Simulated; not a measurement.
# Se2Mo, r2SCAN with spin-orbit coupling: a self-consistent calculation at fixed positions

Program: an electronic-structure code (development build), plane waves with its own PAW datasets. The cell is strained, with displaced atoms. It was generated, and needn't be a real material.

## Input

Lengths are in Å, energies in eV and positions fractional. Keys for the starting density, mixing and convergence are left out.

```yaml
crystal:
  lattice:
    - [3.305162, -0.001805, -0.002208]
    - [-1.654145, 2.879785, 0.00902]
    - [-1.657439, 0.978477, 6.427476]
  atoms:
    - { symbol: Se, position: [0.756355, 0.309045, 0.230968] }
    - { symbol: Mo, position: [0.320513, 0.668741, 0.994237], spin: 2, spin_axis: [-0.24703, 0.14584, 0.95797] }
    - { symbol: Se, position: [0.628286, 0.439729, 0.742078] }
kpoints:
  mp_grid: { grid: [6, 6, 3], shift: [0.0, 0.0, 0.0] }
magnetization:
  noncollinear: true
  spin_orbit: true
scf:
  occupations: { method: cold, width: 0.1286 }
hamiltonian:
  pseudopotentials: { kind: paw_fr }
  xc: r2scan
basis:
  ecutwfc: 500
```

## Result

- Free energy: -15913.3260 eV per cell, -5304.4420 eV per atom (its zero depends on the PAW datasets)
- Energy extrapolated to zero smearing: -15913.3260 eV per cell
- Valence electrons: 46
- k-points at the start of the run: 108
- Spin: spinor wavefunctions, with every site's spin moment under 0.01 μB

Electrons near each atom are the smooth valence density's integral over a sphere (radii in Å: Se 1.40, Mo 1.40). The spheres may overlap, only waves up to 11 Å⁻¹ are summed, and the values aren't ionic charges.

| Atom | Electrons |
|---|---|
| Se 1 | 15.38 |
| Mo 2 | 12.97 |
| Se 3 | 15.26 |

Long-wave Fourier components of the smooth valence density, as the integral over the cell of the density times exp(-iG·r), in electrons:

| h k l | d, Å | Re | Im |
|---|---|---|---|
| 0 0 1 | 6.424 | 13.0 | 0.52 |
| 0 0 2 | 3.212 | -14.1 | -3.21 |
| 0 1 0 | 2.845 | -17.2 | -7.35 |
| 1 -1 -1 | 2.838 | -11.7 | -7.68 |
| 1 0 0 | 2.835 | -9.97 | 11.5 |
| 0 1 1 | 2.763 | -9.38 | -0.79 |
| 1 -1 0 | 2.746 | -9.89 | -7.13 |
| 1 0 -1 | 2.745 | -5.60 | 2.15 |
| 1 -1 -2 | 2.469 | 3.61 | 15.1 |
| 0 1 -1 | 2.465 | 2.51 | 9.86 |
| 1 0 1 | 2.464 | 0.59 | -11.7 |
| 0 1 2 | 2.313 | 6.07 | 17.6 |
| 1 0 -2 | 2.298 | 0.39 | -20.3 |
| 1 -1 1 | 2.296 | 0.90 | 16.0 |

This state isn't known to be the ground state.
